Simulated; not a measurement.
# KYb2F7, PBE: a self-consistent calculation at fixed positions

Program: an electronic-structure code (development build), plane waves with its own PAW datasets. The cell is disordered. It was generated, and needn't be a real material.

## Input

Lengths are in Å, energies in eV and positions fractional. Keys for the starting density, mixing and convergence are left out.

```yaml
crystal:
  lattice:
    - [5.250063, -0.701276, -0.660728]
    - [1.668942, 5.938532, 0.269012]
    - [-0.759934, 0.833442, 5.322626]
  atoms:
    - { symbol: K, position: [0.982194, 0.102474, 0.374153] }
    - { symbol: Yb, position: [0.394973, 0.503359, 0.293325] }
    - { symbol: Yb, position: [0.750265, 0.752194, 0.918893] }
    - { symbol: F, position: [0.519108, 0.083969, 0.52546] }
    - { symbol: F, position: [0.333361, 0.938768, 0.133754] }
    - { symbol: F, position: [0.86798, 0.58974, 0.506627] }
    - { symbol: F, position: [0.542638, 0.177073, 0.919369] }
    - { symbol: F, position: [0.6168, 0.841969, 0.407676] }
    - { symbol: F, position: [0.276176, 0.697417, 0.654928] }
    - { symbol: F, position: [0.031929, 0.069261, 0.893344] }
kpoints:
  mp_grid: { grid: [4, 3, 4], shift: [0.5, 0.5, 0.0] }
magnetization:
  spin_polarized: false
scf:
  occupations: { method: fermi_dirac }
  lower_state_search: "off"
hamiltonian:
  pseudopotentials: { kind: paw }
  xc: pbe
basis:
  ecutwfc: 420
```

## Result

- Free energy: -34784.4582 eV per cell, -3478.4458 eV per atom (its zero depends on the PAW datasets)
- Energy extrapolated to zero smearing: -34784.3110 eV per cell
- Valence electrons: 106
- k-points at the start of the run: 24
- Spin: not polarised

Electrons near each atom are the smooth valence density's integral over a sphere (radii in Å: K 1.40, Yb 1.40, F 0.96). The spheres may overlap, only waves up to 11 Å⁻¹ are summed, and the values aren't ionic charges.

| Atom | Electrons |
|---|---|
| K 1 | 7.86 |
| Yb 2 | 21.83 |
| Yb 3 | 21.80 |
| F 4 | 6.66 |
| F 5 | 6.57 |
| F 6 | 6.63 |
| F 7 | 6.60 |
| F 8 | 6.65 |
| F 9 | 6.64 |
| F 10 | 6.59 |

Long-wave Fourier components of the smooth valence density, as the integral over the cell of the density times exp(-iG·r), in electrons:

| h k l | d, Å | Re | Im |
|---|---|---|---|
| 0 1 0 | 5.996 | 2.04 | 22.7 |
| 0 0 1 | 5.121 | 0.35 | -8.81 |
| 1 0 0 | 5.037 | -20.2 | 6.87 |
| 0 1 1 | 4.345 | 3.56 | 18.7 |
| 1 0 -1 | 4.308 | 20.4 | -3.03 |
| 1 1 0 | 4.267 | -5.92 | 6.48 |
| 0 1 -1 | 3.559 | 16.9 | -6.62 |
| 1 -1 0 | 3.546 | 22.3 | 9.20 |
| 1 -1 -1 | 3.513 | 1.91 | -0.73 |
| 1 1 -1 | 3.485 | -9.80 | 12.8 |
| 1 0 1 | 3.143 | -11.7 | 22.4 |
| 1 1 1 | 3.105 | -7.26 | -18.1 |
| 0 2 0 | 2.998 | 3.78 | -18.3 |
| 0 2 1 | 2.846 | -8.32 | -21.6 |

This state isn't known to be the ground state.
